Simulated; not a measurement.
# Au2F11ClCa, RPBE: a self-consistent calculation at fixed positions

Program: an electronic-structure code (development build), plane waves with its own PAW datasets. The cell is a crystal's, with a point defect. It was generated, and needn't be a real material.

## Input

Lengths are in Å, energies in eV and positions fractional. Keys for the starting density, mixing and convergence are left out.

```yaml
crystal:
  lattice:
    - [5.476034, 0.159845, -0.02299]
    - [0.159845, 5.129936, -0.196543]
    - [-0.038606, -0.330039, 8.681141]
  atoms:
    - { symbol: Au, position: [0.967151, 0.505677, 0.284214] }
    - { symbol: Au, position: [0.44042, 0.991859, 0.726076] }
    - { symbol: F, position: [0.237345, 0.748325, 0.27696] }
    - { symbol: F, position: [0.75205, 0.730378, 0.713811] }
    - { symbol: Cl, position: [0.712181, 0.252761, 0.266947] }
    - { symbol: F, position: [0.236877, 0.240242, 0.734282] }
    - { symbol: F, position: [0.980225, 0.511927, 0.052573] }
    - { symbol: F, position: [0.461588, 0.012878, 0.940106] }
    - { symbol: F, position: [0.024123, 0.495131, 0.498486] }
    - { symbol: F, position: [0.495049, 0.969273, 0.486169] }
    - { symbol: Ca, position: [0.965869, 0.017629, 0.004929] }
    - { symbol: F, position: [0.272658, 0.228759, 0.287849] }
    - { symbol: F, position: [0.223076, 0.764704, 0.726191] }
    - { symbol: F, position: [0.714625, 0.798098, 0.2536] }
    - { symbol: F, position: [0.745356, 0.236686, 0.734419] }
kpoints:
  mp_grid: { grid: [4, 4, 2], shift: [0.5, 0.0, 0.5] }
magnetization:
  spin_polarized: false
scf:
  occupations: { method: fermi_dirac, width: 0.1475 }
  lower_state_search: "off"
hamiltonian:
  pseudopotentials: { kind: paw }
  xc: rpbe
basis:
  ecutwfc: 420
```

## Result

- Free energy: -38129.7612 eV per cell, -2541.9841 eV per atom (its zero depends on the PAW datasets)
- Energy extrapolated to zero smearing: -38129.6585 eV per cell
- Valence electrons: 132
- k-points at the start of the run: 16
- Spin: not polarised

Electrons near each atom are the smooth valence density's integral over a sphere (radii in Å: Au 1.40, F 0.96, Cl 1.28, Ca 1.40). The spheres may overlap, only waves up to 11 Å⁻¹ are summed, and the values aren't ionic charges.

| Atom | Electrons |
|---|---|
| Au 1 | 18.61 |
| Au 2 | 19.50 |
| F 3 | 6.65 |
| F 4 | 6.60 |
| Cl 5 | 6.68 |
| F 6 | 6.98 |
| F 7 | 6.69 |
| F 8 | 6.74 |
| F 9 | 6.64 |
| F 10 | 6.54 |
| Ca 11 | 8.15 |
| F 12 | 6.57 |
| F 13 | 6.85 |
| F 14 | 6.63 |
| F 15 | 6.59 |

Long-wave Fourier components of the smooth valence density, as its integral over the cell times exp(-iG·r), in electrons:

| h k l | d, Å | Re | Im |
|---|---|---|---|
| 0 0 1 | 8.662 | -6.03 | -0.05 |
| 1 0 0 | 5.468 | 6.78 | -3.65 |
| 0 1 0 | 5.112 | 10.5 | 2.24 |
| 1 0 -1 | 4.635 | -1.39 | 31.0 |
| 1 0 1 | 4.613 | 14.0 | -23.9 |
| 0 1 -1 | 4.556 | 6.25 | -33.1 |
| 0 0 2 | 4.331 | -44.3 | 2.07 |
| 0 1 1 | 4.263 | 9.04 | 27.5 |
| 1 1 0 | 3.851 | -44.2 | -7.53 |
| 1 -1 0 | 3.628 | -41.1 | -8.20 |
| 1 1 -1 | 3.601 | 6.31 | -1.38 |
| 1 1 1 | 3.442 | 16.8 | 3.91 |
| 0 1 -2 | 3.436 | -1.53 | -1.43 |
| 1 -1 1 | 3.408 | 13.6 | -1.04 |

This state isn't known to be the ground state.
